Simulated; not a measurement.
# NdBi2O4Cl, r2SCAN: a self-consistent calculation at fixed positions

Program: an electronic-structure code (development build), plane waves with its own PAW datasets. The cell is a slab in vacuum. It was generated, and needn't be a real material.

## Input

Lengths are in Å, energies in eV and positions fractional. Keys for the starting density, mixing and convergence are left out.

```yaml
crystal:
  lattice:
    - [3.770526, 0.0, 0.0]
    - [0.093535, -8.626864, 0.0]
    - [0.0, 0.0, 19.10237038]
  atoms:
    - { symbol: Nd, position: [0.963745, 0.009337, 0.55502905] }
    - { symbol: Bi, position: [0.485803, 0.702993, 0.4566884] }
    - { symbol: Bi, position: [0.510069, 0.267563, 0.44700788] }
    - { symbol: O, position: [0.483905, 0.830779, 0.55370538] }
    - { symbol: O, position: [0.990386, 0.823479, 0.44497096] }
    - { symbol: O, position: [0.541339, 0.162318, 0.55153221] }
    - { symbol: O, position: [0.065577, 0.161136, 0.46973495] }
    - { symbol: Cl, position: [0.939742, 0.484379, 0.55169639] }
kpoints:
  mp_grid: { grid: [5, 2, 1], shift: [0.0, 0.5, 0.0] }
magnetization:
  spin_polarized: true
scf:
  occupations: { method: fermi_dirac }
hamiltonian:
  pseudopotentials: { kind: paw }
  xc: r2scan
efield:
  axis: 3
  dipole_correction: true
  amplitude: -0.073
basis:
  ecutwfc: 500
```

## Result

- Free energy: -35526.8961 eV per cell, -4440.8620 eV per atom (its zero depends on the PAW datasets)
- Energy extrapolated to zero smearing: -35526.8789 eV per cell
- Valence electrons: 75
- k-points at the start of the run: 5
- Spin: collinear
- Total spin moment of the cell: about 3.0 μB

Electrons near each atom are the smooth valence density's integral over a sphere (radii in Å: Nd 1.40, Bi 1.40, O 0.95, Cl 1.28). The spheres may overlap, only waves up to 11 Å⁻¹ are summed, and the values aren't ionic charges. The spin moments are the program's own, from other spheres that don't overlap.

| Atom | Electrons | Spin moment, μB |
|---|---|---|
| Nd 1 | 11.74 | 2.77 |
| Bi 2 | 12.75 | 0.00 |
| Bi 3 | 12.83 | 0.00 |
| O 4 | 5.64 | -0.03 |
| O 5 | 5.66 | -0.01 |
| O 6 | 5.73 | -0.04 |
| O 7 | 5.81 | -0.01 |
| Cl 8 | 6.13 | 0.00 |

Long-wave Fourier components of the smooth valence density, as its integral over the cell times exp(-iG·r), in electrons:

| h k l | d, Å | Re | Im |
|---|---|---|---|
| 0 0 1 | 19.102 | -70.2 | -1.08 |
| 0 0 2 | 9.551 | 57.2 | 2.11 |
| 0 1 0 | 8.627 | 12.0 | -1.30 |
| 0 1 1 | 7.862 | -10.9 | 5.05 |
| 0 1 -1 | 7.862 | -11.6 | -2.59 |
| 0 1 2 | 6.402 | 8.49 | -7.94 |
| 0 1 -2 | 6.402 | 9.79 | 5.85 |
| 0 0 3 | 6.367 | -38.7 | -3.09 |
| 0 1 3 | 5.123 | -5.10 | 9.53 |
| 0 1 -3 | 5.123 | -7.01 | -7.84 |
| 0 0 4 | 4.776 | 18.7 | 4.03 |
| 0 2 0 | 4.313 | -15.6 | -4.29 |
| 0 2 1 | 4.207 | 14.6 | 14.2 |
| 0 2 -1 | 4.207 | 15.0 | -5.56 |

This state isn't known to be the ground state. An open f shell has many self-consistent states, and a run often ends in a higher one.
